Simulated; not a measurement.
# Cr2Mn2Li2O8, PBE +U: a self-consistent calculation at fixed positions

Program: an electronic-structure code (development build), plane waves with its own PAW datasets. The cell is a known structure type with other elements put in, at an estimated volume. It was generated, and needn't be a real material.

## Input

Lengths are in Å, energies in eV and positions fractional. Keys for the starting density, mixing and convergence are left out.

```yaml
crystal:
  lattice:
    - [0.0, 5.8428791, 0.0]
    - [5.68398551, 0.0, 0.0]
    - [2.84199225, 2.92143955, -4.39975858]
  atoms:
    - { symbol: Cr, position: [0.637, 0.387, 0.226] }
    - { symbol: Cr, position: [0.363, 0.613, 0.774] }
    - { symbol: Mn, position: [0.0, 0.0, 0.0] }
    - { symbol: Mn, position: [0.5, 0.0, 0.0] }
    - { symbol: Li, position: [0.0, 0.0, 0.5] }
    - { symbol: Li, position: [0.0, 0.5, 0.5] }
    - { symbol: O, position: [0.285, 0.275, 0.45] }
    - { symbol: O, position: [0.765, 0.275, 0.45] }
    - { symbol: O, position: [0.715, 0.725, 0.55] }
    - { symbol: O, position: [0.235, 0.725, 0.55] }
    - { symbol: O, position: [0.25, 0.23, 0.0] }
    - { symbol: O, position: [0.25, 0.77, 0.0] }
    - { symbol: O, position: [0.75, 0.23, 0.0] }
    - { symbol: O, position: [0.75, 0.77, 0.0] }
kpoints:
  mp_grid: { grid: [4, 4, 4], shift: [0.0, 0.0, 0.5] }
magnetization:
  spin_polarized: true
scf:
  occupations: { method: fermi_dirac }
hamiltonian:
  pseudopotentials: { kind: paw }
  xc: pbe
  hubbard:
    projectors: all-electron-ortho-atomic
    sites: [{ species: Mn, l: d, u_eff: 3.87 }]
basis:
  ecutwfc: 420
```

## Result

- Free energy: -19504.4622 eV per cell, -1393.1759 eV per atom (its zero depends on the PAW datasets)
- Energy extrapolated to zero smearing: -19504.3838 eV per cell
- Valence electrons: 112
- k-points at the start of the run: 32 (the crystal's symmetry wasn't imposed)
- Spin: collinear
- Total spin moment of the cell: about 12.0 μB

Electrons near each atom are the smooth valence density's integral over a sphere (radii in Å: Cr 1.40, Mn 1.40, Li 1.40, O 0.95). The spheres may overlap, only waves up to 11 Å⁻¹ are summed, and the values aren't ionic charges. The spin moments are the program's own, from other spheres that don't overlap.

| Atom | Electrons | Spin moment, μB |
|---|---|---|
| Cr 1 | 15.21 | 1.14 |
| Cr 2 | 15.21 | 1.14 |
| Mn 3 | 14.76 | 3.76 |
| Mn 4 | 14.76 | 3.76 |
| Li 5 | 3.26 | 0.00 |
| Li 6 | 3.26 | 0.00 |
| O 7 | 5.68 | 0.04 |
| O 8 | 5.68 | 0.04 |
| O 9 | 5.68 | 0.04 |
| O 10 | 5.68 | 0.04 |
| O 11 | 5.77 | -0.04 |
| O 12 | 5.77 | -0.04 |
| O 13 | 5.77 | -0.04 |
| O 14 | 5.77 | -0.04 |

Long-wave Fourier components of the smooth valence density, as its integral over the cell times exp(-iG·r), in electrons:

| h k l | d, Å | Re | Im |
|---|---|---|---|
| 1 0 0 | 4.868 | -11.7 | 0.00 |
| 1 0 1 | 4.868 | 11.7 | 0.00 |
| 0 1 0 | 4.774 | 6.95 | 0.00 |
| 0 1 1 | 4.774 | 6.95 | 0.00 |
| 0 0 1 | 4.400 | 24.2 | 0.00 |
| 1 1 0 | 2.989 | 18.4 | 0.00 |
| 1 -1 1 | 2.989 | -18.4 | 0.00 |
| 1 1 2 | 2.989 | -18.4 | 0.00 |
| 1 -1 -1 | 2.989 | 18.4 | 0.00 |
| 2 0 1 | 2.921 | -1.68 | 0.00 |
| 0 2 1 | 2.842 | 34.4 | 0.00 |
| 1 0 2 | 2.621 | 16.8 | 0.00 |
| 1 0 -1 | 2.621 | -16.8 | 0.00 |
| 0 1 -1 | 2.607 | 37.3 | 0.00 |

This state isn't known to be the ground state.
